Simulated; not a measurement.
# Ti2C2F6, PBE +U: a self-consistent calculation at fixed positions

Program: an electronic-structure code (development build), plane waves with its own PAW datasets. The cell is a known structure type with other elements put in, at an estimated volume. It was generated, and needn't be a real material.

## Input

Lengths are in Å, energies in eV and positions fractional. Keys for the starting density, mixing and convergence are left out.

```yaml
crystal:
  lattice:
    - [4.86186432, 0.0, 0.0]
    - [-2.43093167, 4.21050581, 0.0]
    - [-2.43093167, 1.40350194, 4.80131364]
  atoms:
    - { symbol: Ti, position: [0.0, 0.0, 0.0], spin: 1.0 }
    - { symbol: Ti, position: [0.5, 0.5, 0.5], spin: -1.0 }
    - { symbol: C, position: [0.25, 0.75, 0.75], spin: 0.0 }
    - { symbol: C, position: [0.75, 0.25, 0.25], spin: 0.0 }
    - { symbol: F, position: [0.53, 0.75, 0.75], spin: 0.0 }
    - { symbol: F, position: [0.25, 0.03, 0.75], spin: 0.0 }
    - { symbol: F, position: [0.97, 0.47, 0.75], spin: 0.0 }
    - { symbol: F, position: [0.47, 0.25, 0.25], spin: 0.0 }
    - { symbol: F, position: [0.75, 0.97, 0.25], spin: 0.0 }
    - { symbol: F, position: [0.03, 0.53, 0.25], spin: 0.0 }
kpoints:
  mp_grid: { grid: [5, 5, 4], shift: [0.5, 0.5, 0.5] }
magnetization:
  spin_polarized: true
scf:
  occupations: { method: gaussian, width: 0.1824 }
hamiltonian:
  pseudopotentials: { kind: paw }
  xc: pbe
  hubbard:
    projectors: all-electron-ortho-atomic
    sites:
      - { species: Ti, l: d, u_eff: 2.25 }
      - { species: F, l: p, u_eff: 0.0 }
    v: [{ species: [Ti, F], l: [d, p], v: 1.44, r_cut: 2.561 }]
basis:
  ecutwfc: 420
```

## Result

- Free energy: -10329.7922 eV per cell, -1032.9792 eV per atom (its zero depends on the PAW datasets)
- Energy extrapolated to zero smearing: -10329.7587 eV per cell
- Valence electrons: 74
- k-points at the start of the run: 50
- Spin: collinear
- Total spin moment of the cell: about 0.0 μB

Electrons near each atom are the smooth valence density's integral over a sphere (radii in Å: Ti 1.40, C 1.06, F 0.96). The spheres may overlap, only waves up to 11 Å⁻¹ are summed, and the values aren't ionic charges. The spin moments are the program's own, from other spheres that don't overlap.

| Atom | Electrons | Spin moment, μB |
|---|---|---|
| Ti 1 | 11.24 | 1.63 |
| Ti 2 | 11.24 | -1.63 |
| C 3 | 5.37 | 0.00 |
| C 4 | 5.37 | 0.00 |
| F 5 | 6.91 | 0.00 |
| F 6 | 6.91 | 0.00 |
| F 7 | 6.91 | 0.00 |
| F 8 | 6.91 | 0.00 |
| F 9 | 6.91 | 0.00 |
| F 10 | 6.91 | 0.00 |

Long-wave Fourier components of the smooth valence density, as its integral over the cell times exp(-iG·r), in electrons:

| h k l | d, Å | Re | Im |
|---|---|---|---|
| 0 1 1 | 3.635 | 4.47 | 0.00 |
| 1 0 -1 | 3.635 | 4.47 | 0.00 |
| 1 -1 0 | 3.635 | 4.47 | 0.00 |
| 0 1 -1 | 2.737 | 23.8 | 0.00 |
| 1 0 1 | 2.737 | 23.8 | 0.00 |
| 1 -1 -2 | 2.737 | 23.8 | 0.00 |
| 1 1 0 | 2.431 | 3.94 | 0.00 |
| 1 -2 -1 | 2.431 | 3.94 | 0.00 |
| 2 -1 -1 | 2.431 | 3.94 | 0.00 |
| 0 0 2 | 2.401 | -17.9 | 0.00 |
| 1 1 -1 | 2.169 | -20.0 | 0.00 |
| 1 -2 0 | 2.169 | 20.0 | 0.00 |
| 1 -2 -2 | 2.169 | -20.0 | 0.00 |
| 1 1 1 | 2.169 | 20.0 | 0.00 |

This state isn't known to be the ground state.
